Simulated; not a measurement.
# Ga2Cd2Br2S4, a composed functional: a self-consistent calculation at fixed positions

Program: an electronic-structure code (development build), plane waves with its own PAW datasets. The cell is a known structure type with other elements put in, at an estimated volume. It was generated, and needn't be a real material.

## Input

Lengths are in Å, energies in eV and positions fractional. Keys for the starting density, mixing and convergence are left out.

```yaml
crystal:
  lattice:
    - [0.0, 3.879198, 0.0]
    - [6.383753, -1.939599, 0.0]
    - [0.184684, 0.0, -9.531903]
  atoms:
    - { symbol: Ga, position: [0.28673, 0.57346, 0.31185] }
    - { symbol: Ga, position: [0.71327, 0.42654, 0.68815] }
    - { symbol: Cd, position: [0.0, 0.0, 0.0] }
    - { symbol: Cd, position: [0.0, 0.0, 0.5] }
    - { symbol: Br, position: [0.36487, 0.72974, 0.92411] }
    - { symbol: Br, position: [0.63513, 0.27026, 0.07589] }
    - { symbol: S, position: [0.35424, 0.70848, 0.54971] }
    - { symbol: S, position: [0.64576, 0.29152, 0.45029] }
    - { symbol: S, position: [0.91539, 0.83078, 0.25877] }
    - { symbol: S, position: [0.08461, 0.16922, 0.74123] }
kpoints:
  mp_grid: { grid: [5, 3, 2], shift: [0.0, 0.5, 0.5] }
magnetization:
  spin_polarized: false
scf:
  occupations: { method: fermi_dirac }
  lower_state_search: "off"
hamiltonian:
  pseudopotentials: { kind: paw }
  xc: { exchange: { rpw86: 0.14, pbe: 0.86 }, correlation: pbe }
basis:
  ecutwfc: 420
```

## Result

- Free energy: -33292.4676 eV per cell, -3329.2468 eV per atom (its zero depends on the PAW datasets)
- Energy extrapolated to zero smearing: -33292.4255 eV per cell
- Valence electrons: 104
- k-points at the start of the run: 15
- Spin: not polarised

Electrons near each atom are the smooth valence density's integral over a sphere (radii in Å: Ga 1.40, Cd 1.40, Br 1.40, S 1.32). The spheres may overlap, only waves up to 11 Å⁻¹ are summed, and the values aren't ionic charges.

| Atom | Electrons |
|---|---|
| Ga 1 | 11.63 |
| Ga 2 | 11.63 |
| Cd 3 | 18.67 |
| Cd 4 | 18.72 |
| Br 5 | 6.08 |
| Br 6 | 6.08 |
| S 7 | 5.21 |
| S 8 | 5.21 |
| S 9 | 5.23 |
| S 10 | 5.23 |

Long-wave Fourier components of the smooth valence density, as its integral over the cell times exp(-iG·r), in electrons:

| h k l | d, Å | Re | Im |
|---|---|---|---|
| 0 0 1 | 9.532 | -9.08 | 0.00 |
| 0 1 0 | 6.383 | 15.9 | 0.00 |
| 0 1 1 | 5.352 | 18.1 | 0.00 |
| 0 1 -1 | 5.256 | -1.27 | 0.00 |
| 0 0 2 | 4.766 | 22.2 | 0.00 |
| 0 1 2 | 3.855 | 28.3 | 0.00 |
| 0 1 -2 | 3.784 | 47.0 | 0.00 |
| 1 0 0 | 3.712 | 22.2 | 0.00 |
| 1 -1 0 | 3.712 | 22.2 | 0.00 |
| 1 0 1 | 3.465 | -9.02 | 0.00 |
| 1 -1 -1 | 3.465 | -9.02 | 0.00 |
| 1 0 -1 | 3.452 | 10.8 | 0.00 |
| 1 -1 1 | 3.452 | 10.8 | 0.00 |
| 0 2 0 | 3.191 | 24.7 | 0.00 |

This state isn't known to be the ground state.
